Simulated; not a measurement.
# Cu2C2O6, a composed functional: a self-consistent calculation at fixed positions

Program: an electronic-structure code (development build), plane waves with its own PAW datasets. The cell is a known structure type with other elements put in, at an estimated volume. It was generated, and needn't be a real material.

## Input

Lengths are in Å, energies in eV and positions fractional. Keys for the starting density, mixing and convergence are left out.

```yaml
crystal:
  lattice:
    - [4.66782292, 0.0, 0.0]
    - [-2.33391096, 4.04245344, 0.0]
    - [-2.33391096, 1.34748083, 4.97144298]
  atoms:
    - { symbol: Cu, position: [0.0, 0.0, 0.0] }
    - { symbol: Cu, position: [0.5, 0.5, 0.5] }
    - { symbol: C, position: [0.25, 0.75, 0.75] }
    - { symbol: C, position: [0.75, 0.25, 0.25] }
    - { symbol: O, position: [0.9701, 0.4701, 0.75] }
    - { symbol: O, position: [0.5299, 0.75, 0.75] }
    - { symbol: O, position: [0.25, 0.0299, 0.75] }
    - { symbol: O, position: [0.0299, 0.5299, 0.25] }
    - { symbol: O, position: [0.4701, 0.25, 0.25] }
    - { symbol: O, position: [0.75, 0.9701, 0.25] }
kpoints:
  mp_grid: { grid: [5, 5, 4], shift: [0.0, 0.0, 0.5] }
magnetization:
  spin_polarized: false
scf:
  occupations: { method: fermi_dirac }
  lower_state_search: "off"
hamiltonian:
  pseudopotentials: { kind: paw }
  xc: { exchange: rpw86, correlation: lda }
basis:
  ecutwfc: 420
```

## Result

- Free energy: -17371.0217 eV per cell, -1737.1022 eV per atom (its zero depends on the PAW datasets)
- Energy extrapolated to zero smearing: -17370.9182 eV per cell
- Valence electrons: 82
- k-points at the start of the run: 30
- Spin: not polarised

Electrons near each atom are the smooth valence density's integral over a sphere (radii in Å: Cu 1.40, C 1.06, O 0.95). The spheres may overlap, only waves up to 11 Å⁻¹ are summed, and the values aren't ionic charges.

| Atom | Electrons |
|---|---|
| Cu 1 | 18.54 |
| Cu 2 | 18.54 |
| C 3 | 5.68 |
| C 4 | 5.68 |
| O 5 | 5.95 |
| O 6 | 5.95 |
| O 7 | 5.95 |
| O 8 | 5.95 |
| O 9 | 5.95 |
| O 10 | 5.95 |

Long-wave Fourier components of the smooth valence density, as the integral over the cell of the density times exp(-iG·r), in electrons:

| h k l | d, Å | Re | Im |
|---|---|---|---|
| 1 0 -1 | 3.554 | 20.1 | 0.00 |
| 1 -1 0 | 3.554 | 20.1 | 0.00 |
| 0 1 1 | 3.554 | 20.1 | 0.00 |
| 1 0 1 | 2.741 | 36.6 | 0.00 |
| 1 -1 -2 | 2.741 | 36.6 | 0.00 |
| 0 1 -1 | 2.741 | 36.6 | 0.00 |
| 0 0 2 | 2.486 | -0.13 | 0.00 |
| 1 1 0 | 2.334 | 18.7 | 0.00 |
| 1 -2 -1 | 2.334 | 18.7 | 0.00 |
| 2 -1 -1 | 2.334 | 18.7 | 0.00 |
| 2 -1 0 | 2.113 | -15.3 | 0.00 |
| 2 -1 -2 | 2.113 | 15.3 | 0.00 |
| 1 1 1 | 2.113 | 15.3 | 0.00 |
| 1 1 -1 | 2.113 | -15.3 | 0.00 |

This state isn't known to be the ground state.
